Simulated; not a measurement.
# VO, PBE +U: a self-consistent calculation at fixed positions

Program: an electronic-structure code (development build), plane waves with its own PAW datasets. The cell is a known structure type with other elements put in, at an estimated volume. It was generated, and needn't be a real material.

## Input

Lengths are in Å, energies in eV and positions fractional. Keys for the starting density, mixing and convergence are left out.

```yaml
crystal:
  lattice:
    - [0.0, 2.14706371, 2.14706371]
    - [2.14706371, 0.0, 2.14706371]
    - [2.14706371, 2.14706371, 0.0]
  atoms:
    - { symbol: V, position: [0.0, 0.0, 0.0], spin: 2.0 }
    - { symbol: O, position: [0.5, 0.5, 0.5] }
kpoints:
  mp_grid: { grid: [7, 7, 7], shift: [0.0, 0.0, 0.0] }
magnetization:
  spin_polarized: true
scf:
  occupations: { method: fermi_dirac }
hamiltonian:
  pseudopotentials: { kind: paw }
  xc: pbe
  hubbard:
    sites: [{ species: V, l: d, u_eff: 2.7 }]
    projectors: all-electron-ortho-atomic
basis:
  ecutwfc: 420
```

## Result

- Free energy: -3479.0588 eV per cell, -1739.5294 eV per atom (its zero depends on the PAW datasets)
- Energy extrapolated to zero smearing: -3479.0582 eV per cell
- Valence electrons: 19
- k-points at the start of the run: 20
- Spin: collinear
- Total spin moment of the cell: about 3.0 μB

Electrons near each atom are the smooth valence density's integral over a sphere (radii in Å: V 1.40, O 0.95). The spheres may overlap, only waves up to 11 Å⁻¹ are summed, and the values aren't ionic charges. The spin moments are the program's own, from other spheres that don't overlap.

| Atom | Electrons | Spin moment, μB |
|---|---|---|
| V 1 | 12.44 | 2.26 |
| O 2 | 5.79 | 0.07 |

Eigenvalues of the Hubbard occupation matrices (spin up; spin down):

- V 1 3d: 0.15 0.15 0.99 0.99 0.99; 0.04 0.04 0.04 0.12 0.12

Long-wave Fourier components of the smooth valence density, as its integral over the cell times exp(-iG·r), in electrons:

| h k l | d, Å | Re | Im |
|---|---|---|---|
| 0 0 1 | 2.479 | 3.38 | 0.00 |
| 0 1 0 | 2.479 | 3.38 | 0.00 |
| 1 0 0 | 2.479 | 3.38 | 0.00 |
| 1 1 1 | 2.479 | 3.38 | 0.00 |
| 0 1 1 | 2.147 | 9.65 | 0.00 |
| 1 0 1 | 2.147 | 9.65 | 0.00 |
| 1 1 0 | 2.147 | 9.65 | 0.00 |
| 0 1 -1 | 1.518 | 5.77 | 0.00 |
| 1 0 -1 | 1.518 | 5.77 | 0.00 |
| 1 1 2 | 1.518 | 5.77 | 0.00 |
| 1 2 1 | 1.518 | 5.77 | 0.00 |
| 1 -1 0 | 1.518 | 5.77 | 0.00 |
| 2 1 1 | 1.518 | 5.77 | 0.00 |
| 0 1 2 | 1.295 | 1.52 | 0.00 |

This state isn't known to be the ground state.
